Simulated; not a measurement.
# Pb2I2F2, PBE: a self-consistent calculation at fixed positions

Program: an electronic-structure code (development build), plane waves with its own PAW datasets. The cell is strained, with displaced atoms. It was generated, and needn't be a real material.

## Input

Lengths are in Å, energies in eV and positions fractional. Keys for the starting density, mixing and convergence are left out.

```yaml
crystal:
  lattice:
    - [4.256549, 0.000181, -0.000746]
    - [0.000181, 4.260592, 0.001261]
    - [-0.001548, 0.002618, 8.841499]
  atoms:
    - { symbol: Pb, position: [0.246051, 0.277061, 0.168122] }
    - { symbol: Pb, position: [0.729586, 0.765406, 0.830822] }
    - { symbol: I, position: [0.253567, 0.214715, 0.667633] }
    - { symbol: I, position: [0.7503, 0.704924, 0.340172] }
    - { symbol: F, position: [0.724319, 0.254131, 0.996555] }
    - { symbol: F, position: [0.234729, 0.746916, 0.000783] }
kpoints:
  mp_grid: { grid: [4, 4, 2], shift: [0.5, 0.5, 0.5] }
magnetization:
  spin_polarized: false
scf:
  occupations: { method: gaussian, width: 0.075 }
  lower_state_search: "off"
hamiltonian:
  pseudopotentials: { kind: paw }
  xc: pbe
basis:
  ecutwfc: 420
```

## Result

- Free energy: -40458.7066 eV per cell, -6743.1178 eV per atom (its zero depends on the PAW datasets)
- Energy extrapolated to zero smearing: -40458.7066 eV per cell
- Valence electrons: 76
- k-points at the start of the run: 16
- Spin: not polarised

Electrons near each atom are the smooth valence density's integral over a sphere (radii in Å: Pb 1.40, I 1.40, F 0.96). The spheres may overlap, only waves up to 11 Å⁻¹ are summed, and the values aren't ionic charges.

| Atom | Electrons |
|---|---|
| Pb 1 | 11.75 |
| Pb 2 | 11.76 |
| I 3 | 15.11 |
| I 4 | 15.10 |
| F 5 | 6.66 |
| F 6 | 6.66 |

Long-wave Fourier components of the smooth valence density, as its integral over the cell times exp(-iG·r), in electrons:

| h k l | d, Å | Re | Im |
|---|---|---|---|
| 0 0 1 | 8.841 | 9.73 | 0.56 |
| 0 0 2 | 4.421 | -10.1 | 0.75 |
| 0 1 0 | 4.261 | -1.76 | -0.11 |
| 1 0 0 | 4.256 | -1.67 | -0.12 |
| 0 1 1 | 3.839 | 4.44 | 6.90 |
| 0 1 -1 | 3.837 | -4.64 | -7.70 |
| 1 0 -1 | 3.836 | -5.53 | 0.85 |
| 1 0 1 | 3.835 | 4.09 | -2.15 |
| 0 1 2 | 3.069 | -30.1 | -2.09 |
| 0 1 -2 | 3.067 | 30.2 | 3.72 |
| 1 0 -2 | 3.067 | 31.5 | 1.59 |
| 1 0 2 | 3.066 | -31.2 | -0.03 |
| 1 1 0 | 3.011 | -23.6 | -2.64 |
| 1 -1 0 | 3.011 | 23.2 | -3.70 |

This state isn't known to be the ground state.
